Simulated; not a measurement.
# Au2Ba2Tl2, PBE: a self-consistent calculation at fixed positions

Program: an electronic-structure code (development build), plane waves with its own PAW datasets. The cell is a known structure type with other elements put in, at an estimated volume. It was generated, and needn't be a real material.

## Input

Lengths are in Å, energies in eV and positions fractional. Keys for the starting density, mixing and convergence are left out.

```yaml
crystal:
  lattice:
    - [4.817554, 0.0, 0.0]
    - [-2.408777, 4.172128, 0.0]
    - [0.0, 0.0, 9.438184]
  atoms:
    - { symbol: Au, position: [0.0, 0.0, 0.0] }
    - { symbol: Au, position: [0.0, 0.0, 0.5] }
    - { symbol: Ba, position: [0.3333, 0.6667, 0.25] }
    - { symbol: Ba, position: [0.6666, 0.3333, 0.75] }
    - { symbol: Tl, position: [0.3333, 0.6667, 0.75] }
    - { symbol: Tl, position: [0.6666, 0.3333, 0.25] }
kpoints:
  mp_grid: { grid: [4, 4, 2], shift: [0.0, 0.0, 0.5] }
magnetization:
  spin_polarized: false
scf:
  occupations: { method: fermi_dirac }
  lower_state_search: "off"
hamiltonian:
  pseudopotentials: { kind: paw }
  xc: pbe
basis:
  ecutwfc: 420
```

## Result

- Free energy: -61082.9392 eV per cell, -10180.4899 eV per atom (its zero depends on the PAW datasets)
- Energy extrapolated to zero smearing: -61082.8595 eV per cell
- Valence electrons: 84
- k-points at the start of the run: 7
- Spin: not polarised

Electrons near each atom are the smooth valence density's integral over a sphere (radii in Å: Au 1.40, Ba 1.40, Tl 1.40). The spheres may overlap, only waves up to 11 Å⁻¹ are summed, and the values aren't ionic charges.

| Atom | Electrons |
|---|---|
| Au 1 | 17.69 |
| Au 2 | 17.69 |
| Ba 3 | 7.56 |
| Ba 4 | 7.56 |
| Tl 5 | 11.48 |
| Tl 6 | 11.48 |

Long-wave Fourier components of the smooth valence density, as its integral over the cell times exp(-iG·r), in electrons:

| h k l | d, Å | Re | Im |
|---|---|---|---|
| 0 0 2 | 4.719 | -0.81 | 0.00 |
| 0 1 0 | 4.172 | 14.9 | 0.00 |
| 1 0 0 | 4.172 | 14.9 | 0.00 |
| 1 -1 0 | 4.172 | 14.9 | 0.00 |
| 0 1 1 | 3.816 | -6.39 | 0.00 |
| 0 1 -1 | 3.816 | 6.39 | 0.00 |
| 1 0 1 | 3.816 | 6.39 | 0.00 |
| 1 0 -1 | 3.816 | -6.39 | 0.00 |
| 1 -1 1 | 3.816 | -6.39 | 0.00 |
| 1 -1 -1 | 3.816 | 6.39 | 0.00 |
| 0 1 2 | 3.126 | 35.1 | 0.00 |
| 0 1 -2 | 3.126 | 35.1 | 0.00 |
| 1 0 2 | 3.126 | 35.1 | 0.00 |
| 1 0 -2 | 3.126 | 35.1 | 0.00 |

This state isn't known to be the ground state.
